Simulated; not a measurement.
# O4H4Fe2, r2SCAN: a self-consistent calculation at fixed positions

Program: an electronic-structure code (development build), plane waves with its own PAW datasets. The cell is a known structure type with other elements put in, at an estimated volume. It was generated, and needn't be a real material.

## Input

Lengths are in Å, energies in eV and positions fractional. Keys for the starting density, mixing and convergence are left out.

```yaml
crystal:
  lattice:
    - [3.24210107, 0.0, 0.0]
    - [-3.24210007, 5.61549178, 0.0]
    - [0.0, 0.0, 4.4363213]
  atoms:
    - { symbol: O, position: [0.3333, 0.33335, 0.7659] }
    - { symbol: O, position: [0.3333, 0.83335, 0.7659] }
    - { symbol: O, position: [0.6667, 0.16665, 0.2341] }
    - { symbol: O, position: [0.6667, 0.66665, 0.2341] }
    - { symbol: H, position: [0.3333, 0.33335, 0.5715] }
    - { symbol: H, position: [0.3333, 0.83335, 0.5715] }
    - { symbol: H, position: [0.6667, 0.16665, 0.4285] }
    - { symbol: H, position: [0.6667, 0.66665, 0.4285] }
    - { symbol: Fe, position: [0.0, 0.0, 0.0] }
    - { symbol: Fe, position: [0.0, 0.5, 0.0] }
kpoints:
  mp_grid: { grid: [6, 3, 4], shift: [0.0, 0.5, 0.0] }
magnetization:
  spin_polarized: true
scf:
  occupations: { method: fermi_dirac, width: 0.1401 }
hamiltonian:
  pseudopotentials: { kind: paw }
  xc: r2scan
total_charge: -2
basis:
  ecutwfc: 500
```

## Result

- Free energy: -11289.1535 eV per cell, -1128.9154 eV per atom (its zero depends on the PAW datasets)
- Energy extrapolated to zero smearing: -11289.0976 eV per cell
- Valence electrons: 62
- k-points at the start of the run: 38
- Spin: collinear
- Total spin moment of the cell: about 6.2 μB

Electrons near each atom are the smooth valence density's integral over a sphere (radii in Å: O 0.95, H 0.66, Fe 1.40). The spheres may overlap, only waves up to 11 Å⁻¹ are summed, and the values aren't ionic charges. The spin moments are the program's own, from other spheres that don't overlap.

| Atom | Electrons | Spin moment, μB |
|---|---|---|
| O 1 | 6.07 | 0.03 |
| O 2 | 6.07 | 0.03 |
| O 3 | 6.07 | 0.03 |
| O 4 | 6.07 | 0.03 |
| H 5 | 1.41 | 0.00 |
| H 6 | 1.41 | 0.00 |
| H 7 | 1.41 | 0.00 |
| H 8 | 1.41 | 0.00 |
| Fe 9 | 15.87 | 2.76 |
| Fe 10 | 15.87 | 2.76 |

Long-wave Fourier components of the smooth valence density, as its integral over the cell times exp(-iG·r), in electrons:

| h k l | d, Å | Re | Im |
|---|---|---|---|
| 0 0 1 | 4.436 | 26.7 | 0.00 |
| 0 2 0 | 2.808 | 12.8 | 0.00 |
| 1 0 0 | 2.808 | 12.7 | 0.00 |
| 1 -2 0 | 2.808 | 12.7 | 0.00 |
| 0 2 1 | 2.373 | 6.32 | 0.00 |
| 0 2 -1 | 2.373 | 33.6 | 0.00 |
| 1 0 1 | 2.373 | 33.6 | 0.00 |
| 1 0 -1 | 2.373 | 6.17 | 0.00 |
| 1 -2 1 | 2.373 | 6.18 | 0.00 |
| 1 -2 -1 | 2.373 | 33.6 | 0.00 |
| 0 0 2 | 2.218 | 5.57 | 0.00 |
| 0 2 2 | 1.740 | 18.8 | 0.00 |
| 0 2 -2 | 1.740 | 19.9 | 0.00 |
| 1 0 2 | 1.740 | 20.1 | 0.00 |

This state isn't known to be the ground state.
